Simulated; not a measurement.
# BrSmBi2O4, PBEsol: a self-consistent calculation at fixed positions

Program: an electronic-structure code (development build), plane waves with its own PAW datasets. The cell is strained, with displaced atoms. It was generated, and needn't be a real material.

## Input

Lengths are in Å, energies in eV and positions fractional. Keys for the starting density, mixing and convergence are left out.

```yaml
crystal:
  lattice:
    - [3.959451, 0.068001, -0.023548]
    - [0.068001, 3.852966, -0.025153]
    - [-0.055393, -0.059169, 8.927012]
  atoms:
    - { symbol: Br, position: [0.948856, 0.042255, 0.498356] }
    - { symbol: Sm, position: [0.036948, 0.993926, 0.982578] }
    - { symbol: Bi, position: [0.497789, 0.470277, 0.748351] }
    - { symbol: Bi, position: [0.540181, 0.47144, 0.273197] }
    - { symbol: O, position: [0.523163, 0.018929, 0.842555] }
    - { symbol: O, position: [0.978466, 0.484257, 0.86523] }
    - { symbol: O, position: [0.514739, 0.985548, 0.147885] }
    - { symbol: O, position: [0.006608, 0.519965, 0.149261] }
kpoints:
  mp_grid: { grid: [5, 5, 2], shift: [0.5, 0.5, 0.5] }
magnetization:
  spin_polarized: false
scf:
  occupations: { method: fermi_dirac, width: 0.0748 }
  lower_state_search: "off"
hamiltonian:
  pseudopotentials: { kind: paw }
  xc: pbesol
basis:
  ecutwfc: 420
```

## Result

- Free energy: -37608.0406 eV per cell, -4701.0051 eV per atom (its zero depends on the PAW datasets)
- Energy extrapolated to zero smearing: -37607.7804 eV per cell
- Valence electrons: 77
- k-points at the start of the run: 25
- Spin: not polarised

Electrons near each atom are the smooth valence density's integral over a sphere (radii in Å: Br 1.40, Sm 1.40, Bi 1.40, O 0.95). The spheres may overlap, only waves up to 11 Å⁻¹ are summed, and the values aren't ionic charges.

| Atom | Electrons |
|---|---|
| Br 1 | 6.06 |
| Sm 2 | 13.93 |
| Bi 3 | 13.02 |
| Bi 4 | 12.76 |
| O 5 | 5.81 |
| O 6 | 5.75 |
| O 7 | 5.65 |
| O 8 | 5.64 |

Long-wave Fourier components of the smooth valence density, as its integral over the cell times exp(-iG·r), in electrons:

| h k l | d, Å | Re | Im |
|---|---|---|---|
| 0 0 1 | 8.926 | 20.1 | 1.47 |
| 0 0 2 | 4.463 | -10.7 | 5.37 |
| 1 0 0 | 3.957 | -4.86 | 2.86 |
| 0 1 0 | 3.851 | -4.46 | -4.18 |
| 1 0 -1 | 3.634 | 6.51 | -3.08 |
| 1 0 1 | 3.602 | 10.0 | -2.69 |
| 0 1 -1 | 3.553 | 5.66 | 0.20 |
| 0 1 1 | 3.519 | 9.07 | 2.98 |
| 1 0 -2 | 2.978 | 28.2 | -3.36 |
| 0 0 3 | 2.975 | -7.61 | 2.27 |
| 1 0 2 | 2.944 | 25.5 | -2.89 |
| 0 1 -2 | 2.934 | 22.4 | 2.72 |
| 0 1 2 | 2.897 | 26.3 | 1.75 |
| 1 1 0 | 2.809 | 7.92 | 0.34 |

This state isn't known to be the ground state.
